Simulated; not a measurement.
# LiIrF6, PBE: a self-consistent calculation at fixed positions

Program: an electronic-structure code (development build), plane waves with its own PAW datasets. The cell is strained, with displaced atoms. It was generated, and needn't be a real material.

## Input

Lengths are in Å, energies in eV and positions fractional. Keys for the starting density, mixing and convergence are left out.

```yaml
crystal:
  lattice:
    - [2.517362, 4.478248, 0.088285]
    - [-2.487313, 4.4609, 0.06222]
    - [-2.47394, 1.559156, 4.63391]
  atoms:
    - { symbol: Li, position: [0.541966, 0.017307, 0.506151] }
    - { symbol: Ir, position: [0.996655, 0.029466, 0.951503] }
    - { symbol: F, position: [0.272414, 0.1031, 0.757855] }
    - { symbol: F, position: [0.702005, 0.40616, 0.759467] }
    - { symbol: F, position: [0.871041, 0.923577, 0.729886] }
    - { symbol: F, position: [0.746472, 0.865336, 0.23624] }
    - { symbol: F, position: [0.352149, 0.549683, 0.225803] }
    - { symbol: F, position: [0.095826, 0.12964, 0.276618] }
kpoints:
  mp_grid: { grid: [4, 5, 4], shift: [0.5, 0.5, 0.5] }
magnetization:
  spin_polarized: false
scf:
  occupations: { method: fermi_dirac }
  lower_state_search: "off"
hamiltonian:
  pseudopotentials: { kind: paw }
  xc: pbe
basis:
  ecutwfc: 420
```

## Result

- Free energy: -16983.1520 eV per cell, -2122.8940 eV per atom (its zero depends on the PAW datasets)
- Energy extrapolated to zero smearing: -16983.0204 eV per cell
- Valence electrons: 62
- k-points at the start of the run: 40
- Spin: not polarised

Electrons near each atom are the smooth valence density's integral over a sphere (radii in Å: Li 1.40, Ir 1.40, F 0.96). The spheres may overlap, only waves up to 11 Å⁻¹ are summed, and the values aren't ionic charges.

| Atom | Electrons |
|---|---|
| Li 1 | 3.45 |
| Ir 2 | 18.27 |
| F 3 | 6.77 |
| F 4 | 7.27 |
| F 5 | 6.81 |
| F 6 | 6.64 |
| F 7 | 6.72 |
| F 8 | 6.60 |

Long-wave Fourier components of the smooth valence density, as the integral over the cell of the density times exp(-iG·r), in electrons:

| h k l | d, Å | Re | Im |
|---|---|---|---|
| 0 0 1 | 4.620 | 10.4 | 3.66 |
| 1 1 0 | 4.211 | 13.4 | -1.99 |
| 1 0 0 | 4.206 | 13.1 | 2.67 |
| 0 1 1 | 4.163 | 14.3 | 5.29 |
| 1 1 1 | 3.814 | 16.9 | 2.30 |
| 0 1 0 | 3.674 | 20.7 | -4.44 |
| 1 0 -1 | 3.660 | 16.7 | -4.01 |
| 1 0 1 | 2.751 | 3.03 | 2.51 |
| 0 1 2 | 2.721 | 6.89 | 5.94 |
| 1 1 -1 | 2.694 | 6.23 | -4.68 |
| 2 1 0 | 2.567 | 0.49 | -2.63 |
| 1 2 1 | 2.552 | -2.01 | 0.29 |
| 1 -1 -1 | 2.502 | -7.25 | 3.41 |
| 1 1 2 | 2.392 | 7.61 | 4.12 |

This state isn't known to be the ground state.
